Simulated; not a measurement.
# C2Nb, r2SCAN: a self-consistent calculation at fixed positions

Program: an electronic-structure code (development build), plane waves with its own PAW datasets. The cell is a known structure type with other elements put in, at an estimated volume. It was generated, and needn't be a real material.

## Input

Lengths are in Å, energies in eV and positions fractional. Keys for the starting density, mixing and convergence are left out.

```yaml
crystal:
  lattice:
    - [0.0, 3.264527, 0.0]
    - [3.264527, 0.0, 0.0]
    - [1.632264, 1.632264, -2.781686]
  atoms:
    - { symbol: C, position: [0.388, 0.388, 0.224] }
    - { symbol: C, position: [0.612, 0.612, 0.776] }
    - { symbol: Nb, position: [0.0, 0.0, 0.0] }
kpoints:
  mp_grid: { grid: [6, 6, 6], shift: [0.0, 0.0, 0.0] }
magnetization:
  spin_polarized: false
scf:
  occupations: { method: fermi_dirac, width: 0.0965 }
  lower_state_search: "off"
hamiltonian:
  pseudopotentials: { kind: paw }
  xc: r2scan
basis:
  ecutwfc: 500
```

## Result

- Free energy: -5065.3811 eV per cell, -1688.4604 eV per atom (its zero depends on the PAW datasets)
- Energy extrapolated to zero smearing: -5065.3565 eV per cell
- Valence electrons: 21
- k-points at the start of the run: 30
- Spin: not polarised

Electrons near each atom are the smooth valence density's integral over a sphere (radii in Å: C 1.06, Nb 1.40). The spheres may overlap, only waves up to 11 Å⁻¹ are summed, and the values aren't ionic charges.

| Atom | Electrons |
|---|---|
| C 1 | 4.59 |
| C 2 | 4.59 |
| Nb 3 | 11.57 |

Long-wave Fourier components of the smooth valence density, as its integral over the cell times exp(-iG·r), in electrons:

| h k l | d, Å | Re | Im |
|---|---|---|---|
| 0 1 0 | 2.816 | 2.91 | 0.00 |
| 0 1 1 | 2.816 | 2.91 | 0.00 |
| 1 0 0 | 2.816 | 2.91 | 0.00 |
| 1 0 1 | 2.816 | 2.91 | 0.00 |
| 0 0 1 | 2.782 | 6.64 | 0.00 |
| 1 1 1 | 2.308 | 8.21 | 0.00 |
| 1 -1 0 | 2.308 | 8.21 | 0.00 |
| 1 1 0 | 1.776 | 3.19 | 0.00 |
| 1 1 2 | 1.776 | 3.19 | 0.00 |
| 1 -1 1 | 1.776 | 3.19 | 0.00 |
| 1 -1 -1 | 1.776 | 3.19 | 0.00 |
| 0 2 1 | 1.632 | 3.83 | 0.00 |
| 2 0 1 | 1.632 | 3.83 | 0.00 |
| 0 1 2 | 1.613 | 2.77 | 0.00 |

This state isn't known to be the ground state.
